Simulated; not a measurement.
# Pd2H2, r2SCAN: a self-consistent calculation at fixed positions

Program: an electronic-structure code (development build), plane waves with its own PAW datasets. The cell is a known structure type with other elements put in, then strained and with its atoms displaced. It was generated, and needn't be a real material.

## Input

Lengths are in Å, energies in eV and positions fractional. Keys for the starting density, mixing and convergence are left out.

```yaml
crystal:
  lattice:
    - [1.469727, 2.648994, 0.029851]
    - [-1.472678, 2.650697, 0.015726]
    - [0.022528, 0.041968, 4.942708]
  atoms:
    - { symbol: Pd, position: [0.356921, 0.350218, 0.986539] }
    - { symbol: Pd, position: [0.682818, 0.671931, 0.507127] }
    - { symbol: H, position: [0.347977, 0.342143, 0.372821] }
    - { symbol: H, position: [0.708248, 0.660741, 0.920257] }
kpoints:
  mp_grid: { grid: [7, 7, 4], shift: [0.0, 0.0, 0.0] }
magnetization:
  spin_polarized: false
scf:
  occupations: { method: fermi_dirac }
  lower_state_search: "off"
hamiltonian:
  pseudopotentials: { kind: paw }
  xc: r2scan
basis:
  ecutwfc: 500
```

## Result

- Free energy: -14003.6889 eV per cell, -3500.9222 eV per atom (its zero depends on the PAW datasets)
- Energy extrapolated to zero smearing: -14003.6815 eV per cell
- Valence electrons: 38
- k-points at the start of the run: 99
- Spin: not polarised

Electrons near each atom are the smooth valence density's integral over a sphere (radii in Å: Pd 1.40, H 0.66). The spheres may overlap, only waves up to 11 Å⁻¹ are summed, and the values aren't ionic charges.

| Atom | Electrons |
|---|---|
| Pd 1 | 17.45 |
| Pd 2 | 17.33 |
| H 3 | 0.68 |
| H 4 | 0.73 |

Long-wave Fourier components of the smooth valence density, as the integral over the cell of the density times exp(-iG·r), in electrons:

| h k l | d, Å | Re | Im |
|---|---|---|---|
| 0 0 1 | 4.942 | 0.10 | 1.76 |
| 1 1 0 | 2.650 | -9.78 | 1.91 |
| 0 1 0 | 2.574 | -11.4 | 0.77 |
| 1 0 0 | 2.571 | -10.9 | 1.40 |
| 0 0 2 | 2.471 | 19.5 | 1.77 |
| 1 1 1 | 2.352 | 3.10 | 15.0 |
| 1 1 -1 | 2.319 | 2.88 | 15.7 |
| 1 0 1 | 2.296 | -2.09 | -14.9 |
| 0 1 1 | 2.283 | -1.31 | -14.9 |
| 0 1 -1 | 2.283 | -0.85 | -13.8 |
| 1 0 -1 | 2.266 | -1.49 | -13.7 |
| 1 1 2 | 1.823 | -7.31 | 0.63 |
| 1 0 2 | 1.796 | -5.10 | 0.37 |
| 1 1 -2 | 1.792 | -4.02 | 1.11 |

This state isn't known to be the ground state.
